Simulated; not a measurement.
# YI2, a composed functional: a self-consistent calculation at fixed positions

Program: an electronic-structure code (development build), plane waves with its own PAW datasets. The system is an isolated atom, molecule or cluster in a periodic box.

## Input

Lengths are in Å, energies in eV and positions fractional. Keys for the starting density, mixing and convergence are left out.

```yaml
crystal:
  lattice:
    - [13.773607, 0.0, 0.0]
    - [0.0, 13.773607, 0.0]
    - [0.0, 0.0, 13.773607]
  atoms:
    - { symbol: "Y", position: [0.5, 0.5, 0.5] }
    - { symbol: I, position: [0.677810029, 0.5, 0.623352244] }
    - { symbol: I, position: [0.322189971, 0.5, 0.623352244] }
kpoints:
  mp_grid: { grid: [1, 1, 1], shift: [0.0, 0.0, 0.0] }
magnetization:
  spin_polarized: true
scf:
  occupations: { method: gaussian, width: 0.0128 }
hamiltonian:
  pseudopotentials: { kind: paw }
  xc: { exchange: rpw86, correlation: vwn5 }
basis:
  ecutwfc: 420
```

## Result

- Free energy: -19187.7605 eV per cell, -6395.9202 eV per atom (its zero depends on the PAW datasets)
- Energy extrapolated to zero smearing: -19187.7605 eV per cell
- Valence electrons: 45
- k-points at the start of the run: 1
- Spin: collinear
- Total spin moment of the cell: about 1.0 μB

Electrons near each atom are the smooth valence density's integral over a sphere (radii in Å: Y 1.40, I 1.40). The spheres may overlap, only waves up to 11 Å⁻¹ are summed, and the values aren't ionic charges. The spin moments are the program's own, from other spheres that don't overlap.

| Atom | Electrons | Spin moment, μB |
|---|---|---|
| Y 1 | 8.68 | 0.31 |
| I 2 | 15.06 | 0.01 |
| I 3 | 15.06 | 0.01 |

Long-wave Fourier components of the smooth valence density, as its integral over the cell times exp(-iG·r), in electrons:

| h k l | d, Å | Re | Im |
|---|---|---|---|
| 0 0 1 | 13.774 | -34.0 | 23.5 |
| 0 1 0 | 13.774 | -43.4 | 0.00 |
| 1 0 0 | 13.774 | -24.7 | 0.00 |
| 0 1 1 | 9.739 | 32.8 | -22.7 |
| 0 1 -1 | 9.739 | 32.8 | 22.7 |
| 1 0 1 | 9.739 | 19.8 | -10.1 |
| 1 0 -1 | 9.739 | 19.8 | 10.1 |
| 1 1 0 | 9.739 | 23.8 | 0.00 |
| 1 -1 0 | 9.739 | 23.8 | 0.00 |
| 1 1 1 | 7.952 | -19.1 | 9.77 |
| 1 1 -1 | 7.952 | -19.1 | -9.77 |
| 1 -1 1 | 7.952 | -19.1 | 9.77 |
| 1 -1 -1 | 7.952 | -19.1 | -9.77 |
| 0 0 2 | 6.887 | 9.64 | -30.7 |

This state isn't known to be the ground state.
